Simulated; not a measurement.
# ErSr7O8, r2SCAN +U: a self-consistent calculation at fixed positions

Program: an electronic-structure code (development build), plane waves with its own PAW datasets. The cell is a crystal's, with a point defect. It was generated, and needn't be a real material.

## Input

Lengths are in Å, energies in eV and positions fractional. Keys for the starting density, mixing and convergence are left out.

```yaml
crystal:
  lattice:
    - [0.0, 5.15378622, 5.15378622]
    - [5.15378622, 0.0, 5.15378622]
    - [5.15378622, 5.15378622, 0.0]
  atoms:
    - { symbol: Er, position: [0.0, 0.0, 0.0], spin: 3.0 }
    - { symbol: Sr, position: [0.0, 0.0, 0.5] }
    - { symbol: Sr, position: [0.0, 0.5, 0.0] }
    - { symbol: Sr, position: [0.0, 0.5, 0.5] }
    - { symbol: Sr, position: [0.5, 0.0, 0.0] }
    - { symbol: Sr, position: [0.5, 0.0, 0.5] }
    - { symbol: Sr, position: [0.5, 0.5, 0.0] }
    - { symbol: Sr, position: [0.5, 0.5, 0.5] }
    - { symbol: O, position: [0.25, 0.25, 0.25] }
    - { symbol: O, position: [0.246418191, 0.246418191, 0.753581809] }
    - { symbol: O, position: [0.246418191, 0.753581809, 0.246418191] }
    - { symbol: O, position: [0.246418191, 0.753581809, 0.753581809] }
    - { symbol: O, position: [0.753581809, 0.246418191, 0.246418191] }
    - { symbol: O, position: [0.753581809, 0.246418191, 0.753581809] }
    - { symbol: O, position: [0.753581809, 0.753581809, 0.246418191] }
    - { symbol: O, position: [0.75, 0.75, 0.75] }
kpoints:
  mp_grid: { grid: [3, 3, 3], shift: [0.0, 0.0, 0.0] }
magnetization:
  spin_polarized: true
scf:
  occupations: { method: fermi_dirac }
hamiltonian:
  pseudopotentials: { kind: paw }
  xc: r2scan
  hubbard:
    projectors: all-electron-ortho-atomic
    sites: [{ species: Er, l: f, u_eff: 6.19 }]
basis:
  ecutwfc: 500
total_charge: 1
```

## Result

- Free energy: -41571.8006 eV per cell, -2598.2375 eV per atom (its zero depends on the PAW datasets)
- Energy extrapolated to zero smearing: -41571.8006 eV per cell
- Valence electrons: 139
- k-points at the start of the run: 14 (the crystal's symmetry wasn't imposed)
- Spin: collinear
- Total spin moment of the cell: about 3.0 μB

Electrons near each atom are the smooth valence density's integral over a sphere (radii in Å: Er 1.40, Sr 1.40, O 0.95). The spheres may overlap, only waves up to 11 Å⁻¹ are summed, and the values aren't ionic charges. The spin moments are the program's own, from other spheres that don't overlap.

| Atom | Electrons | Spin moment, μB |
|---|---|---|
| Er 1 | 19.56 | 3.00 |
| Sr 2 | 8.11 | 0.00 |
| Sr 3 | 8.11 | 0.00 |
| Sr 4 | 8.11 | 0.00 |
| Sr 5 | 8.11 | 0.00 |
| Sr 6 | 8.11 | 0.00 |
| Sr 7 | 8.11 | 0.00 |
| Sr 8 | 8.06 | 0.00 |
| O 9 | 5.65 | 0.00 |
| O 10 | 5.64 | -0.01 |
| O 11 | 5.64 | -0.01 |
| O 12 | 5.64 | -0.01 |
| O 13 | 5.64 | -0.01 |
| O 14 | 5.64 | -0.01 |
| O 15 | 5.64 | -0.01 |
| O 16 | 5.65 | 0.00 |

Eigenvalues of the Hubbard occupation matrices (spin up; spin down):

- Er 1 4f: 1.00 1.00 1.00 1.00 1.00 1.00 1.00; 0.00 0.01 0.01 1.00 1.00 1.00 1.00

Long-wave Fourier components of the smooth valence density, as its integral over the cell times exp(-iG·r), in electrons:

| h k l | d, Å | Re | Im |
|---|---|---|---|
| 1 1 1 | 5.951 | 12.1 | 0.00 |
| 0 0 1 | 5.951 | 12.1 | 0.00 |
| 0 1 0 | 5.951 | 12.1 | 0.00 |
| 1 0 0 | 5.951 | 12.1 | 0.00 |
| 0 1 1 | 5.154 | 10.8 | 0.00 |
| 1 0 1 | 5.154 | 10.8 | 0.00 |
| 1 1 0 | 5.154 | 10.8 | 0.00 |
| 0 1 -1 | 3.644 | 10.3 | 0.00 |
| 1 0 -1 | 3.644 | 10.3 | 0.00 |
| 1 1 2 | 3.644 | 10.3 | 0.00 |
| 1 2 1 | 3.644 | 10.3 | 0.00 |
| 1 -1 0 | 3.644 | 10.3 | 0.00 |
| 2 1 1 | 3.644 | 10.3 | 0.00 |
| 0 1 2 | 3.108 | 9.54 | 0.00 |

This state isn't known to be the ground state. An open f shell has many self-consistent states, and a run often ends in a higher one.
